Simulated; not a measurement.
# Yb4Eu2, PBE: a self-consistent calculation at fixed positions

Program: an electronic-structure code (development build), plane waves with its own PAW datasets. The cell is a known structure type with other elements put in, at an estimated volume. It was generated, and needn't be a real material.

## Input

Lengths are in Å, energies in eV and positions fractional. Keys for the starting density, mixing and convergence are left out.

```yaml
crystal:
  lattice:
    - [0.0, 4.221359, 4.221359]
    - [4.221359, 0.0, 4.221359]
    - [4.221359, 4.221359, 0.0]
  atoms:
    - { symbol: Yb, position: [0.625, 0.625, 0.625], spin: 1, spin_axis: [0.70711, 0.70711, 0.0] }
    - { symbol: Yb, position: [0.125, 0.625, 0.625], spin: -1, spin_axis: [0.70711, 0.70711, 0.0] }
    - { symbol: Yb, position: [0.625, 0.625, 0.125], spin: 1, spin_axis: [0.70711, 0.70711, 0.0] }
    - { symbol: Yb, position: [0.625, 0.125, 0.625], spin: -1, spin_axis: [0.70711, 0.70711, 0.0] }
    - { symbol: Eu, position: [0.0, 0.0, 0.0], spin: 7, spin_axis: [0.70711, 0.70711, 0.0] }
    - { symbol: Eu, position: [0.25, 0.25, 0.25], spin: -7, spin_axis: [0.70711, 0.70711, 0.0] }
kpoints:
  mp_grid: { grid: [4, 4, 4], shift: [0.0, 0.0, 0.0] }
magnetization:
  noncollinear: true
  spin_orbit: false
scf:
  occupations: { method: fermi_dirac, width: 0.0526 }
hamiltonian:
  pseudopotentials: { kind: paw }
  xc: pbe
basis:
  ecutwfc: 420
```

## Result

- Free energy: -72709.4727 eV per cell, -12118.2454 eV per atom (its zero depends on the PAW datasets)
- Energy extrapolated to zero smearing: -72709.4267 eV per cell
- Valence electrons: 130
- k-points at the start of the run: 13
- Spin: spinor wavefunctions
- Total spin moment of the cell: about (0.0, 0.0, 0.0) μB

Electrons near each atom are the smooth valence density's integral over a sphere (radii in Å: Yb 1.40, Eu 1.40). The spheres may overlap, only waves up to 11 Å⁻¹ are summed, and the values aren't ionic charges. The spin moments are the program's own, under a smooth weight round each atom that overlaps its neighbours', so an atom can show some of a neighbour's spin and they needn't add up to the total.

| Atom | Electrons | Spin moment (x, y, z), μB |
|---|---|---|
| Yb 1 | 22.39 | 0.00, 0.00, 0.00 |
| Yb 2 | 22.39 | 0.00, 0.00, 0.00 |
| Yb 3 | 22.39 | 0.00, 0.00, 0.00 |
| Yb 4 | 22.39 | 0.00, 0.00, 0.00 |
| Eu 5 | 14.91 | 4.51, 4.51, 0.00 |
| Eu 6 | 14.91 | -4.51, -4.51, 0.00 |

Long-wave Fourier components of the smooth valence density, as its integral over the cell times exp(-iG·r), in electrons:

| h k l | d, Å | Re | Im |
|---|---|---|---|
| 0 0 1 | 4.874 | -15.5 | 15.5 |
| 0 1 0 | 4.874 | -15.5 | 15.5 |
| 1 0 0 | 4.874 | -15.5 | 15.5 |
| 1 1 1 | 4.874 | -15.5 | -15.5 |
| 0 1 -1 | 2.985 | 19.4 | 0.00 |
| 1 0 -1 | 2.985 | 19.4 | 0.00 |
| 1 1 2 | 2.985 | 19.4 | 0.00 |
| 1 2 1 | 2.985 | 19.4 | 0.00 |
| 1 -1 0 | 2.985 | 19.4 | 0.00 |
| 2 1 1 | 2.985 | 19.4 | 0.00 |
| 0 1 2 | 2.546 | 29.0 | 29.0 |
| 0 2 1 | 2.546 | 29.0 | 29.0 |
| 1 0 2 | 2.546 | 29.0 | 29.0 |
| 1 1 -1 | 2.546 | 29.0 | -29.0 |

This state isn't known to be the ground state.
